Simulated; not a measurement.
# Sn2Cd2S8Li4Se, PBE: a self-consistent calculation at fixed positions

Program: an electronic-structure code (development build), plane waves with its own PAW datasets. The cell is a crystal's, with a point defect. It was generated, and needn't be a real material.

## Input

Lengths are in Å, energies in eV and positions fractional. Keys for the starting density, mixing and convergence are left out.

```yaml
crystal:
  lattice:
    - [8.078107, -0.038247, -0.078439]
    - [-0.033501, 7.106054, -0.013015]
    - [-0.063976, -0.012119, 6.632964]
  atoms:
    - { symbol: Sn, position: [0.498019, 0.171583, 0.809956] }
    - { symbol: Sn, position: [0.008133, 0.84254, 0.303562] }
    - { symbol: Cd, position: [0.501167, 0.843164, 0.314706] }
    - { symbol: Cd, position: [0.00826, 0.161109, 0.802441] }
    - { symbol: S, position: [0.508618, 0.181511, 0.162938] }
    - { symbol: S, position: [0.011964, 0.808869, 0.662563] }
    - { symbol: S, position: [0.4849, 0.833846, 0.701604] }
    - { symbol: S, position: [0.998243, 0.151635, 0.197237] }
    - { symbol: S, position: [0.243764, 0.340599, 0.669457] }
    - { symbol: S, position: [0.229019, 0.666969, 0.205038] }
    - { symbol: S, position: [0.748822, 0.332948, 0.675273] }
    - { symbol: S, position: [0.770804, 0.664599, 0.186248] }
    - { symbol: Li, position: [0.254448, 0.331394, 0.30781] }
    - { symbol: Li, position: [0.256617, 0.684551, 0.789746] }
    - { symbol: Li, position: [0.751055, 0.353675, 0.286257] }
    - { symbol: Li, position: [0.715145, 0.667657, 0.805674] }
    - { symbol: Se, position: [0.018023, 0.528413, 0.97377] }
kpoints:
  mp_grid: { grid: [3, 3, 3], shift: [0.0, 0.5, 0.5] }
magnetization:
  spin_polarized: false
scf:
  occupations: { method: fermi_dirac }
  lower_state_search: "off"
hamiltonian:
  pseudopotentials: { kind: paw }
  xc: pbe
basis:
  ecutwfc: 420
```

## Result

- Free energy: -42071.4404 eV per cell, -2474.7906 eV per atom (its zero depends on the PAW datasets)
- Energy extrapolated to zero smearing: -42071.3519 eV per cell
- Valence electrons: 144
- k-points at the start of the run: 14
- Spin: not polarised

Electrons near each atom are the smooth valence density's integral over a sphere (radii in Å: Sn 1.40, Cd 1.40, S 1.32, Li 1.40, Se 1.40). The spheres may overlap, only waves up to 11 Å⁻¹ are summed, and the values aren't ionic charges.

| Atom | Electrons |
|---|---|
| Sn 1 | 12.27 |
| Sn 2 | 12.57 |
| Cd 3 | 18.68 |
| Cd 4 | 18.74 |
| S 5 | 5.39 |
| S 6 | 5.35 |
| S 7 | 5.37 |
| S 8 | 5.40 |
| S 9 | 5.31 |
| S 10 | 5.45 |
| S 11 | 5.28 |
| S 12 | 5.37 |
| Li 13 | 2.76 |
| Li 14 | 3.07 |
| Li 15 | 2.82 |
| Li 16 | 2.75 |
| Se 17 | 14.96 |

Long-wave Fourier components of the smooth valence density, as its integral over the cell times exp(-iG·r), in electrons:

| h k l | d, Å | Re | Im |
|---|---|---|---|
| 1 0 0 | 8.077 | 15.8 | -3.92 |
| 0 1 0 | 7.106 | 11.8 | 2.57 |
| 0 0 1 | 6.632 | 12.3 | 2.25 |
| 1 -1 0 | 5.360 | -14.3 | 6.20 |
| 1 1 0 | 5.310 | -12.5 | -5.84 |
| 1 0 -1 | 5.175 | 14.4 | -10.9 |
| 1 0 1 | 5.077 | 18.1 | 10.8 |
| 0 1 -1 | 4.858 | -48.5 | -9.43 |
| 0 1 1 | 4.839 | 22.5 | -15.6 |
| 1 -1 -1 | 4.189 | -8.51 | -6.65 |
| 1 1 -1 | 4.177 | -12.2 | 1.37 |
| 1 -1 1 | 4.149 | -11.0 | 1.12 |
| 1 1 1 | 4.114 | -9.01 | 7.69 |
| 2 0 0 | 4.038 | 55.2 | -6.66 |

This state isn't known to be the ground state.
